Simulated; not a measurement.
# S4Rh2Si, LDA: a self-consistent calculation at fixed positions

Program: an electronic-structure code (development build), plane waves with its own PAW datasets. The cell is a known structure type with other elements put in, at an estimated volume. It was generated, and needn't be a real material.

## Input

Lengths are in Å, energies in eV and positions fractional. Keys for the starting density, mixing and convergence are left out.

```yaml
crystal:
  lattice:
    - [0.0, 3.511182, 0.0]
    - [5.926219, -1.755591, 0.0]
    - [2.871277, 0.0, -5.319184]
  atoms:
    - { symbol: S, position: [0.118, 0.236, 0.545] }
    - { symbol: S, position: [0.882, 0.764, 0.455] }
    - { symbol: S, position: [0.634, 0.268, 0.019] }
    - { symbol: S, position: [0.366, 0.732, 0.981] }
    - { symbol: Rh, position: [0.734, 0.468, 0.288] }
    - { symbol: Rh, position: [0.266, 0.532, 0.712] }
    - { symbol: Si, position: [0.0, 0.0, 0.0] }
kpoints:
  mp_grid: { grid: [5, 4, 4], shift: [0.5, 0.5, 0.5] }
magnetization:
  spin_polarized: false
scf:
  occupations: { method: gaussian, width: 0.0367 }
  lower_state_search: "off"
hamiltonian:
  pseudopotentials: { kind: paw }
  xc: lda
basis:
  ecutwfc: 420
```

## Result

- Free energy: -16646.5014 eV per cell, -2378.0716 eV per atom (its zero depends on the PAW datasets)
- Energy extrapolated to zero smearing: -16646.5002 eV per cell
- Valence electrons: 62
- k-points at the start of the run: 40
- Spin: not polarised

Electrons near each atom are the smooth valence density's integral over a sphere (radii in Å: S 1.32, Rh 1.40, Si 1.40). The spheres may overlap, only waves up to 11 Å⁻¹ are summed, and the values aren't ionic charges.

| Atom | Electrons |
|---|---|
| S 1 | 5.51 |
| S 2 | 5.51 |
| S 3 | 5.48 |
| S 4 | 5.48 |
| Rh 5 | 16.57 |
| Rh 6 | 16.57 |
| Si 7 | 3.53 |

Long-wave Fourier components of the smooth valence density, as its integral over the cell times exp(-iG·r), in electrons:

| h k l | d, Å | Re | Im |
|---|---|---|---|
| 0 0 1 | 5.319 | -4.01 | 0.00 |
| 0 1 0 | 5.215 | -25.9 | 0.00 |
| 0 1 1 | 5.139 | 3.22 | 0.00 |
| 1 0 0 | 3.328 | -0.61 | 0.00 |
| 1 -1 0 | 3.328 | -0.61 | 0.00 |
| 0 1 -1 | 3.066 | 8.47 | 0.00 |
| 1 0 1 | 3.035 | 16.7 | 0.00 |
| 1 -1 -1 | 3.035 | 16.7 | 0.00 |
| 0 1 2 | 3.020 | 17.5 | 0.00 |
| 0 2 1 | 2.963 | 4.59 | 0.00 |
| 0 0 2 | 2.660 | -8.92 | 0.00 |
| 1 0 -1 | 2.647 | -24.0 | 0.00 |
| 1 -1 1 | 2.647 | -24.0 | 0.00 |
| 0 2 0 | 2.607 | 10.3 | 0.00 |

This state isn't known to be the ground state.
